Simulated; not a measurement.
# Tl2Pt2Sc, PBE: a self-consistent calculation at fixed positions

Program: an electronic-structure code (development build), plane waves with its own PAW datasets. The cell is a known structure type with other elements put in, then strained and with its atoms displaced. It was generated, and needn't be a real material.

## Input

Lengths are in Å, energies in eV and positions fractional. Keys for the starting density, mixing and convergence are left out.

```yaml
crystal:
  lattice:
    - [-0.134305, 4.466803, -0.031227]
    - [4.355346, -0.134305, 0.018902]
    - [2.088305, 2.202949, -5.315163]
  atoms:
    - { symbol: Tl, position: [0.375443, 0.368656, 0.243256] }
    - { symbol: Tl, position: [0.641285, 0.633916, 0.748126] }
    - { symbol: Pt, position: [0.74561, 0.250645, 0.495724] }
    - { symbol: Pt, position: [0.248106, 0.752864, 0.500252] }
    - { symbol: Sc, position: [0.997051, 0.995715, 0.994812] }
kpoints:
  mp_grid: { grid: [5, 5, 4], shift: [0.5, 0.0, 0.5] }
magnetization:
  spin_polarized: false
scf:
  occupations: { method: fermi_dirac }
  lower_state_search: "off"
hamiltonian:
  pseudopotentials: { kind: paw }
  xc: pbe
basis:
  ecutwfc: 420
```

## Result

- Free energy: -50069.0836 eV per cell, -10013.8167 eV per atom (its zero depends on the PAW datasets)
- Energy extrapolated to zero smearing: -50069.0204 eV per cell
- Valence electrons: 73
- k-points at the start of the run: 50
- Spin: not polarised

Electrons near each atom are the smooth valence density's integral over a sphere (radii in Å: Tl 1.40, Pt 1.40, Sc 1.40). The spheres may overlap, only waves up to 11 Å⁻¹ are summed, and the values aren't ionic charges.

| Atom | Electrons |
|---|---|
| Tl 1 | 11.75 |
| Tl 2 | 11.78 |
| Pt 3 | 17.14 |
| Pt 4 | 17.15 |
| Sc 5 | 9.22 |

Long-wave Fourier components of the smooth valence density, as its integral over the cell times exp(-iG·r), in electrons:

| h k l | d, Å | Re | Im |
|---|---|---|---|
| 0 0 1 | 5.309 | -21.3 | -0.09 |
| 1 0 1 | 4.132 | -5.26 | 0.77 |
| 1 0 0 | 4.092 | -4.56 | 0.78 |
| 0 1 0 | 4.036 | -4.15 | 0.31 |
| 0 1 1 | 4.013 | -6.30 | 0.21 |
| 1 -1 0 | 3.213 | -1.74 | -1.43 |
| 1 1 1 | 3.023 | -1.93 | -0.44 |
| 1 0 2 | 2.791 | 13.3 | 0.48 |
| 1 -1 1 | 2.768 | 26.1 | 1.02 |
| 0 1 -1 | 2.756 | 15.0 | -0.35 |
| 1 0 -1 | 2.754 | 14.7 | -0.80 |
| 0 1 2 | 2.735 | 14.4 | 0.91 |
| 1 -1 -1 | 2.730 | 25.7 | 0.12 |
| 0 0 2 | 2.654 | 12.7 | 0.20 |

This state isn't known to be the ground state.
